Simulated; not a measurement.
# Br2F2Sc2, a composed functional: a self-consistent calculation at fixed positions

Program: an electronic-structure code (development build), plane waves with its own PAW datasets. The cell is a known structure type with other elements put in, at an estimated volume. It was generated, and needn't be a real material.

## Input

Lengths are in Å, energies in eV and positions fractional. Keys for the starting density, mixing and convergence are left out.

```yaml
crystal:
  lattice:
    - [3.577578, 0.0, 0.0]
    - [0.0, 3.984458, 0.0]
    - [0.0, 0.0, 8.766352]
  atoms:
    - { symbol: Br, position: [0.25, 0.25, 0.16758] }
    - { symbol: Br, position: [0.75, 0.75, 0.83242] }
    - { symbol: F, position: [0.75, 0.75, 0.4679] }
    - { symbol: F, position: [0.25, 0.25, 0.5321] }
    - { symbol: Sc, position: [0.75, 0.25, 0.39341] }
    - { symbol: Sc, position: [0.25, 0.75, 0.60659] }
kpoints:
  mp_grid: { grid: [3, 3, 1], shift: [0, 0, 0] }
magnetization:
  spin_polarized: false
scf:
  occupations: { method: fermi_dirac }
hamiltonian:
  pseudopotentials: { kind: paw }
  xc:
    exchange: pbe
    correlation: pbe
    exx: { coeff: 0.273, omega: 0.177 }
basis:
  ecutwfc: 420
```

## Result

The hybrid ran on the mesh above. Its free energy and density were then corrected to a 5×5×2 mesh, by adding the change that a PBE run showed between the two meshes.

- Free energy: -11465.7838 eV per cell, -1910.9640 eV per atom (its zero depends on the PAW datasets)
- Valence electrons: 50
- k-points at the start of the run: 4
- Spin: not polarised

Electrons near each atom are the smooth valence density's integral over a sphere (radii in Å: Br 1.40, F 0.96, Sc 1.40). The spheres may overlap, only waves up to 11 Å⁻¹ are summed, and the values aren't ionic charges.

| Atom | Electrons |
|---|---|
| Br 1 | 6.13 |
| Br 2 | 6.13 |
| F 3 | 6.85 |
| F 4 | 6.85 |
| Sc 5 | 9.80 |
| Sc 6 | 9.80 |

Long-wave Fourier components of the smooth valence density, as its integral over the cell times exp(-iG·r), in electrons:

| h k l | d, Å | Re | Im |
|---|---|---|---|
| 0 0 1 | 8.766 | -22.7 | 0.00 |
| 0 0 2 | 4.383 | 10.3 | 0.00 |
| 0 1 1 | 3.627 | -13.4 | 0.00 |
| 0 1 -1 | 3.627 | 13.4 | 0.00 |
| 1 0 1 | 3.312 | 4.64 | 0.00 |
| 1 0 -1 | 3.312 | -4.64 | 0.00 |
| 0 1 2 | 2.948 | 3.29 | 0.00 |
| 0 1 -2 | 2.948 | -3.29 | 0.00 |
| 0 0 3 | 2.922 | -9.11 | 0.00 |
| 1 0 2 | 2.772 | -19.6 | 0.00 |
| 1 0 -2 | 2.772 | 19.6 | 0.00 |
| 1 1 0 | 2.662 | -3.08 | 0.00 |
| 1 -1 0 | 2.662 | 3.08 | 0.00 |
| 1 1 1 | 2.547 | -0.80 | 0.00 |

This state isn't known to be the ground state.
